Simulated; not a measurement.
# Co4H12, PBE: a self-consistent calculation at fixed positions

Program: an electronic-structure code (development build), plane waves with its own PAW datasets. The cell is a known structure type with other elements put in, then strained and with its atoms displaced. It was generated, and needn't be a real material.

## Input

Lengths are in Å, energies in eV and positions fractional. Keys for the starting density, mixing and convergence are left out.

```yaml
crystal:
  lattice:
    - [-3.025132, 3.035384, 3.02821]
    - [3.030784, -3.029926, 3.028404]
    - [3.028914, 3.033707, -3.022752]
  atoms:
    - { symbol: Co, position: [0.501555, 0.503108, 0.501697] }
    - { symbol: Co, position: [0.002284, 0.999584, 0.490379] }
    - { symbol: Co, position: [0.501311, 0.998649, 0.000952] }
    - { symbol: Co, position: [0.005348, 0.499709, 0.997294] }
    - { symbol: H, position: [0.501985, 0.150014, 0.344061] }
    - { symbol: H, position: [0.808837, 0.148033, 0.651179] }
    - { symbol: H, position: [0.506412, 0.854171, 0.663732] }
    - { symbol: H, position: [0.188375, 0.844806, 0.340393] }
    - { symbol: H, position: [0.348454, 0.496452, 0.153865] }
    - { symbol: H, position: [0.655209, 0.809383, 0.152813] }
    - { symbol: H, position: [0.650702, 0.505677, 0.844956] }
    - { symbol: H, position: [0.34853, 0.193895, 0.850275] }
    - { symbol: H, position: [0.150876, 0.335556, 0.491133] }
    - { symbol: H, position: [0.147639, 0.64944, 0.802061] }
    - { symbol: H, position: [0.845985, 0.657182, 0.502698] }
    - { symbol: H, position: [0.848631, 0.341419, 0.194516] }
kpoints:
  mp_grid: { grid: [4, 4, 4], shift: [0.5, 0.5, 0.0] }
magnetization:
  spin_polarized: false
scf:
  occupations: { method: fermi_dirac }
  lower_state_search: "off"
hamiltonian:
  pseudopotentials: { kind: paw }
  xc: pbe
basis:
  ecutwfc: 420
```

## Result

- Free energy: -20688.1873 eV per cell, -1293.0117 eV per atom (its zero depends on the PAW datasets)
- Energy extrapolated to zero smearing: -20688.0935 eV per cell
- Valence electrons: 80
- k-points at the start of the run: 32
- Spin: not polarised

Electrons near each atom are the smooth valence density's integral over a sphere (radii in Å: Co 1.39, H 0.66). The spheres may overlap, only waves up to 11 Å⁻¹ are summed, and the values aren't ionic charges.

| Atom | Electrons |
|---|---|
| Co 1 | 16.68 |
| Co 2 | 16.72 |
| Co 3 | 16.72 |
| Co 4 | 16.65 |
| H 5 | 0.63 |
| H 6 | 0.63 |
| H 7 | 0.64 |
| H 8 | 0.65 |
| H 9 | 0.64 |
| H 10 | 0.65 |
| H 11 | 0.63 |
| H 12 | 0.63 |
| H 13 | 0.65 |
| H 14 | 0.64 |
| H 15 | 0.64 |
| H 16 | 0.63 |

Long-wave Fourier components of the smooth valence density, as its integral over the cell times exp(-iG·r), in electrons:

| h k l | d, Å | Re | Im |
|---|---|---|---|
| 1 0 0 | 4.291 | -0.96 | -0.36 |
| 0 0 1 | 4.291 | -0.93 | -0.59 |
| 0 1 0 | 4.288 | -0.86 | 0.39 |
| 1 -1 0 | 4.285 | -0.87 | 0.70 |
| 0 1 -1 | 4.283 | -0.87 | 1.18 |
| 1 0 -1 | 4.280 | -1.00 | 0.38 |
| 1 -1 1 | 3.034 | -49.6 | 0.00 |
| 1 -1 -1 | 3.030 | -49.6 | 1.50 |
| 1 1 -1 | 3.028 | -49.6 | 1.78 |
| 1 0 1 | 2.479 | -0.75 | -0.85 |
| 0 1 1 | 2.478 | -0.70 | -1.21 |
| 1 1 0 | 2.477 | -0.70 | -0.03 |
| 2 -1 0 | 2.476 | -0.70 | 0.15 |
| 0 1 -2 | 2.475 | -0.72 | -0.83 |

This state isn't known to be the ground state.
